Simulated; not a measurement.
# O7Mg2Na4Si2, r2SCAN: a self-consistent calculation at fixed positions

Program: an electronic-structure code (development build), plane waves with its own PAW datasets. The cell is a crystal's, with a point defect. It was generated, and needn't be a real material.

## Input

Lengths are in Å, energies in eV and positions fractional. Keys for the starting density, mixing and convergence are left out.

```yaml
crystal:
  lattice:
    - [6.944157, 0.047461, -0.152297]
    - [0.037103, 5.358911, -0.045729]
    - [-0.111473, -0.043843, 5.354028]
  atoms:
    - { symbol: O, position: [0.716281, 0.623436, 0.43232] }
    - { symbol: O, position: [0.228119, 0.408224, 0.947826] }
    - { symbol: O, position: [0.27807, 0.711408, 0.303677] }
    - { symbol: O, position: [0.781004, 0.28024, 0.813945] }
    - { symbol: Mg, position: [0.009492, 0.18868, 0.000178] }
    - { symbol: Mg, position: [0.504381, 0.810782, 0.499184] }
    - { symbol: O, position: [0.453206, 0.794326, 0.847487] }
    - { symbol: O, position: [0.561862, 0.155322, 0.444224] }
    - { symbol: O, position: [0.047787, 0.83645, 0.918422] }
    - { symbol: Na, position: [0.499823, 0.183249, 0.985679] }
    - { symbol: Na, position: [0.004693, 0.815278, 0.494905] }
    - { symbol: Na, position: [0.747431, 0.680917, 0.995827] }
    - { symbol: Na, position: [0.242096, 0.314291, 0.472947] }
    - { symbol: Si, position: [0.240726, 0.689666, 0.992152] }
    - { symbol: Si, position: [0.754631, 0.310163, 0.504151] }
kpoints:
  mp_grid: { grid: [3, 4, 4], shift: [0.0, 0.0, 0.5] }
magnetization:
  spin_polarized: false
scf:
  occupations: { method: gaussian, width: 0.0383 }
  lower_state_search: "off"
hamiltonian:
  pseudopotentials: { kind: paw }
  xc: r2scan
basis:
  ecutwfc: 500
```

## Result

- Free energy: -15082.2455 eV per cell, -1005.4830 eV per atom (its zero depends on the PAW datasets)
- Energy extrapolated to zero smearing: -15082.2455 eV per cell
- Valence electrons: 106
- k-points at the start of the run: 24
- Spin: not polarised

Electrons near each atom are the smooth valence density's integral over a sphere (radii in Å: O 0.95, Mg 1.40, Na 1.40, Si 1.40). The spheres may overlap, only waves up to 11 Å⁻¹ are summed, and the values aren't ionic charges.

| Atom | Electrons |
|---|---|
| O 1 | 5.84 |
| O 2 | 5.96 |
| O 3 | 5.86 |
| O 4 | 5.86 |
| Mg 5 | 9.68 |
| Mg 6 | 10.35 |
| O 7 | 5.79 |
| O 8 | 5.89 |
| O 9 | 5.92 |
| Na 10 | 8.49 |
| Na 11 | 8.46 |
| Na 12 | 8.43 |
| Na 13 | 8.32 |
| Si 14 | 7.24 |
| Si 15 | 5.72 |

Long-wave Fourier components of the smooth valence density, as its integral over the cell times exp(-iG·r), in electrons:

| h k l | d, Å | Re | Im |
|---|---|---|---|
| 1 0 0 | 6.939 | -5.20 | -1.65 |
| 0 1 0 | 5.358 | 0.98 | 6.25 |
| 0 0 1 | 5.350 | 3.31 | 4.16 |
| 1 0 -1 | 4.327 | 13.9 | -1.28 |
| 1 1 0 | 4.268 | -3.77 | -0.84 |
| 1 -1 0 | 4.214 | 0.71 | 1.85 |
| 1 0 1 | 4.152 | 4.55 | 1.94 |
| 0 1 -1 | 3.817 | -4.04 | -12.8 |
| 0 1 1 | 3.755 | 3.01 | -8.00 |
| 2 0 0 | 3.470 | 5.78 | -5.79 |
| 1 1 -1 | 3.402 | 0.09 | -4.88 |
| 1 -1 -1 | 3.332 | 3.30 | 4.13 |
| 1 -1 1 | 3.290 | 0.21 | -1.33 |
| 1 1 1 | 3.275 | 6.36 | -0.21 |

This state isn't known to be the ground state.
